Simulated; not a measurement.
# Br4, a composed functional: a self-consistent calculation at fixed positions

Program: an electronic-structure code (development build), plane waves with its own PAW datasets. The cell matches entry 9013117 of the Crystallography Open Database, at 0.980 times its volume per atom.

## Input

Lengths are in Å, energies in eV and positions fractional. Keys for the starting density, mixing and convergence are left out.

```yaml
crystal:
  lattice:
    - [3.27642223, 2.23120669, 0.0]
    - [3.27642223, -2.23120669, 0.0]
    - [0.0, 0.0, -8.64158721]
  atoms:
    - { symbol: Br, position: [0.1381, 0.8619, 0.8891] }
    - { symbol: Br, position: [0.3619, 0.6381, 0.3891] }
    - { symbol: Br, position: [0.8619, 0.1381, 0.1109] }
    - { symbol: Br, position: [0.6381, 0.3619, 0.6109] }
kpoints:
  mp_grid: { grid: [5, 5, 2], shift: [0.0, 0.0, 0.0] }
magnetization:
  spin_polarized: false
scf:
  occupations: { method: fermi_dirac }
  lower_state_search: "off"
hamiltonian:
  pseudopotentials: { kind: paw }
  xc: { exchange: r2scan, correlation: pbesol }
basis:
  ecutwfc: 500
```

## Result

- Free energy: -11196.0500 eV per cell, -2799.0125 eV per atom (its zero depends on the PAW datasets)
- Energy extrapolated to zero smearing: -11196.0500 eV per cell
- Valence electrons: 28
- k-points at the start of the run: 18
- Spin: not polarised

Electrons near each atom are the smooth valence density's integral over a sphere (radii in Å: Br 1.40). The spheres may overlap, only waves up to 11 Å⁻¹ are summed, and the values aren't ionic charges.

| Atom | Electrons |
|---|---|
| Br 1 | 6.05 |
| Br 2 | 6.05 |
| Br 3 | 6.05 |
| Br 4 | 6.05 |

Long-wave Fourier components of the smooth valence density, as its integral over the cell times exp(-iG·r), in electrons:

| h k l | d, Å | Re | Im |
|---|---|---|---|
| 0 0 2 | 4.321 | 3.22 | 0.00 |
| 0 1 1 | 3.392 | 6.63 | 0.00 |
| 0 1 -1 | 3.392 | 6.63 | 0.00 |
| 1 0 1 | 3.392 | 6.63 | 0.00 |
| 1 0 -1 | 3.392 | 6.63 | 0.00 |
| 1 1 0 | 3.276 | 12.5 | 0.00 |
| 0 1 2 | 2.805 | -7.42 | 0.00 |
| 0 1 -2 | 2.805 | 7.42 | 0.00 |
| 1 0 2 | 2.805 | 7.42 | 0.00 |
| 1 0 -2 | 2.805 | -7.42 | 0.00 |
| 1 1 2 | 2.611 | 1.54 | 0.00 |
| 1 1 -2 | 2.611 | 1.54 | 0.00 |
| 0 1 3 | 2.270 | -2.20 | 0.00 |
| 0 1 -3 | 2.270 | -2.20 | 0.00 |

This state isn't known to be the ground state.
